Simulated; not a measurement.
# H8F2N2, PBE: a self-consistent calculation at fixed positions

Program: an electronic-structure code (development build), plane waves with its own PAW datasets. The cell is strained, with displaced atoms. It was generated, and needn't be a real material.

## Input

Lengths are in Å, energies in eV and positions fractional. Keys for the starting density, mixing and convergence are left out.

```yaml
crystal:
  lattice:
    - [2.228061, 3.868946, -0.001898]
    - [-2.232851, 3.871711, 0.004528]
    - [-0.010371, 0.00245, 7.219023]
  atoms:
    - { symbol: H, position: [0.465576, 0.082187, 0.423105] }
    - { symbol: H, position: [0.913334, 0.537836, 0.934899] }
    - { symbol: H, position: [0.455488, 0.450254, 0.430344] }
    - { symbol: H, position: [0.553587, 0.926808, 0.927008] }
    - { symbol: H, position: [0.083268, 0.463179, 0.428289] }
    - { symbol: H, position: [0.527609, 0.534674, 0.931794] }
    - { symbol: H, position: [0.327506, 0.34095, 0.220344] }
    - { symbol: H, position: [0.671443, 0.662022, 0.716939] }
    - { symbol: F, position: [0.31118, 0.336517, 0.993793] }
    - { symbol: F, position: [0.686572, 0.641669, 0.504633] }
    - { symbol: "N", position: [0.31356, 0.348389, 0.38286] }
    - { symbol: "N", position: [0.679471, 0.656378, 0.87883] }
kpoints:
  mp_grid: { grid: [5, 5, 3], shift: [0.0, 0.5, 0.5] }
magnetization:
  spin_polarized: false
scf:
  occupations: { method: gaussian, width: 0.0138 }
  lower_state_search: "off"
hamiltonian:
  pseudopotentials: { kind: paw }
  xc: pbe
basis:
  ecutwfc: 420
```

## Result

- Free energy: -2516.3081 eV per cell, -209.6923 eV per atom (its zero depends on the PAW datasets)
- Energy extrapolated to zero smearing: -2516.3081 eV per cell
- Valence electrons: 32
- k-points at the start of the run: 38
- Spin: not polarised

Electrons near each atom are the smooth valence density's integral over a sphere (radii in Å: H 0.66, F 0.96, N 1.02). The spheres may overlap, only waves up to 11 Å⁻¹ are summed, and the values aren't ionic charges.

| Atom | Electrons |
|---|---|
| H 1 | 0.85 |
| H 2 | 1.02 |
| H 3 | 0.97 |
| H 4 | 0.81 |
| H 5 | 1.10 |
| H 6 | 0.77 |
| H 7 | 0.71 |
| H 8 | 0.73 |
| F 9 | 6.70 |
| F 10 | 6.70 |
| N 11 | 5.64 |
| N 12 | 5.49 |

Long-wave Fourier components of the smooth valence density, as its integral over the cell times exp(-iG·r), in electrons:

| h k l | d, Å | Re | Im |
|---|---|---|---|
| 0 0 1 | 7.219 | -0.06 | 0.53 |
| 1 1 0 | 3.870 | -12.9 | -0.36 |
| 0 1 0 | 3.867 | -13.7 | -0.48 |
| 1 0 0 | 3.863 | -10.0 | -0.09 |
| 0 0 2 | 3.610 | 13.8 | 10.4 |
| 0 1 1 | 3.413 | -4.91 | -4.32 |
| 1 1 1 | 3.412 | 5.25 | 4.07 |
| 1 1 -1 | 3.410 | -6.56 | 4.45 |
| 1 0 -1 | 3.409 | 6.23 | -4.62 |
| 0 1 -1 | 3.405 | 6.47 | -3.98 |
| 1 0 1 | 3.403 | -6.21 | -5.16 |
| 0 1 2 | 2.642 | -5.74 | -4.67 |
| 1 1 2 | 2.641 | -6.57 | -4.24 |
| 1 0 -2 | 2.640 | -4.99 | 3.15 |

This state isn't known to be the ground state.
